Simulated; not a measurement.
# YGe2Rh2, HSE06: a self-consistent calculation at fixed positions

Program: an electronic-structure code (development build), plane waves with its own PAW datasets. The cell is strained, with displaced atoms. It was generated, and needn't be a real material.

## Input

Lengths are in Å, energies in eV and positions fractional. Keys for the starting density, mixing and convergence are left out.

```yaml
crystal:
  lattice:
    - [-0.0649, 3.977518, 0.038483]
    - [3.968199, -0.0649, 0.147085]
    - [1.768698, 1.908441, -4.874714]
  atoms:
    - { symbol: "Y", position: [0.010908, 0.012902, 0.01862] }
    - { symbol: Ge, position: [0.402937, 0.357605, 0.266992] }
    - { symbol: Ge, position: [0.603448, 0.637056, 0.743881] }
    - { symbol: Rh, position: [0.801873, 0.251142, 0.469814] }
    - { symbol: Rh, position: [0.24903, 0.716785, 0.510599] }
kpoints:
  mp_grid: { grid: [3, 3, 2], shift: [0, 0, 0] }
magnetization:
  spin_polarized: false
scf:
  occupations: { method: cold, width: 0.1745 }
hamiltonian:
  pseudopotentials: { kind: paw }
  xc: hse06
basis:
  ecutwfc: 420
```

## Result

The hybrid ran on the mesh above. Its free energy and density were then corrected to a 5×5×4 mesh, by adding the change that a PBE run showed between the two meshes.

- Free energy: -25255.9518 eV per cell, -5051.1904 eV per atom (its zero depends on the PAW datasets)
- Valence electrons: 73
- k-points at the start of the run: 10
- Spin: not polarised

Electrons near each atom are the smooth valence density's integral over a sphere (radii in Å: Y 1.40, Ge 1.40, Rh 1.40). The spheres may overlap, only waves up to 11 Å⁻¹ are summed, and the values aren't ionic charges.

| Atom | Electrons |
|---|---|
| Y 1 | 8.92 |
| Ge 2 | 14.05 |
| Ge 3 | 13.71 |
| Rh 4 | 16.94 |
| Rh 5 | 16.96 |

Long-wave Fourier components of the smooth valence density, as its integral over the cell times exp(-iG·r), in electrons:

| h k l | d, Å | Re | Im |
|---|---|---|---|
| 0 0 1 | 4.957 | -22.0 | -2.63 |
| 0 1 0 | 3.774 | -10.0 | -1.06 |
| 1 0 0 | 3.717 | -6.84 | -0.76 |
| 1 0 1 | 3.663 | -5.92 | -0.49 |
| 0 1 1 | 3.586 | -9.64 | -1.08 |
| 1 -1 0 | 2.853 | 3.17 | 4.75 |
| 1 1 1 | 2.759 | 2.95 | -1.97 |
| 0 1 -1 | 2.635 | 23.5 | 1.07 |
| 1 0 -1 | 2.568 | 10.4 | 1.56 |
| 1 0 2 | 2.515 | 17.5 | -2.53 |
| 1 -1 1 | 2.515 | 16.4 | -3.65 |
| 1 1 0 | 2.482 | 22.2 | -1.61 |
| 0 0 2 | 2.478 | 3.88 | 2.36 |
| 0 1 2 | 2.449 | 18.9 | -1.30 |

This state isn't known to be the ground state.
